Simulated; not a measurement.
# LaI, PBE: a self-consistent calculation at fixed positions

Program: an electronic-structure code (development build), plane waves with its own PAW datasets. The cell is a known structure type with other elements put in, then strained and with its atoms displaced. It was generated, and needn't be a real material.

## Input

Lengths are in Å, energies in eV and positions fractional. Keys for the starting density, mixing and convergence are left out.

```yaml
crystal:
  lattice:
    - [-0.079299, 3.070969, 3.071804]
    - [3.299023, -0.152102, 3.144607]
    - [3.255801, 3.100549, -0.108879]
  atoms:
    - { symbol: La, position: [0.027576, 0.944632, 0.016124] }
    - { symbol: I, position: [0.485763, 0.520028, 0.521594] }
kpoints:
  mp_grid: { grid: [5, 5, 5], shift: [0.5, 0.5, 0.0] }
magnetization:
  spin_polarized: false
scf:
  occupations: { method: fermi_dirac }
  lower_state_search: "off"
hamiltonian:
  pseudopotentials: { kind: paw }
  xc: pbe
basis:
  ecutwfc: 420
```

## Result

- Free energy: -13764.6691 eV per cell, -6882.3346 eV per atom (its zero depends on the PAW datasets)
- Energy extrapolated to zero smearing: -13764.6455 eV per cell
- Valence electrons: 28
- k-points at the start of the run: 63
- Spin: not polarised

Electrons near each atom are the smooth valence density's integral over a sphere (radii in Å: La 1.40, I 1.40). The spheres may overlap, only waves up to 11 Å⁻¹ are summed, and the values aren't ionic charges.

| Atom | Electrons |
|---|---|
| La 1 | 8.31 |
| I 2 | 15.23 |

Long-wave Fourier components of the smooth valence density, as its integral over the cell times exp(-iG·r), in electrons:

| h k l | d, Å | Re | Im |
|---|---|---|---|
| 0 1 0 | 3.813 | -6.63 | 3.49 |
| 0 0 1 | 3.747 | -6.29 | 1.05 |
| 1 0 0 | 3.692 | -6.40 | -2.02 |
| 1 1 1 | 3.575 | -6.20 | 2.38 |
| 0 1 1 | 3.315 | 15.1 | -1.65 |
| 1 1 0 | 3.159 | 14.7 | 0.38 |
| 1 0 1 | 3.156 | 14.6 | -1.67 |
| 1 -1 0 | 2.331 | 9.71 | 0.52 |
| 1 0 -1 | 2.301 | 9.80 | 1.57 |
| 0 1 -1 | 2.300 | 9.77 | 1.05 |
| 1 2 1 | 2.272 | 9.29 | -1.35 |
| 1 1 2 | 2.243 | 9.26 | -2.33 |
| 2 1 1 | 2.171 | 9.10 | -0.79 |
| 0 2 1 | 2.007 | -4.78 | 3.27 |

This state isn't known to be the ground state.
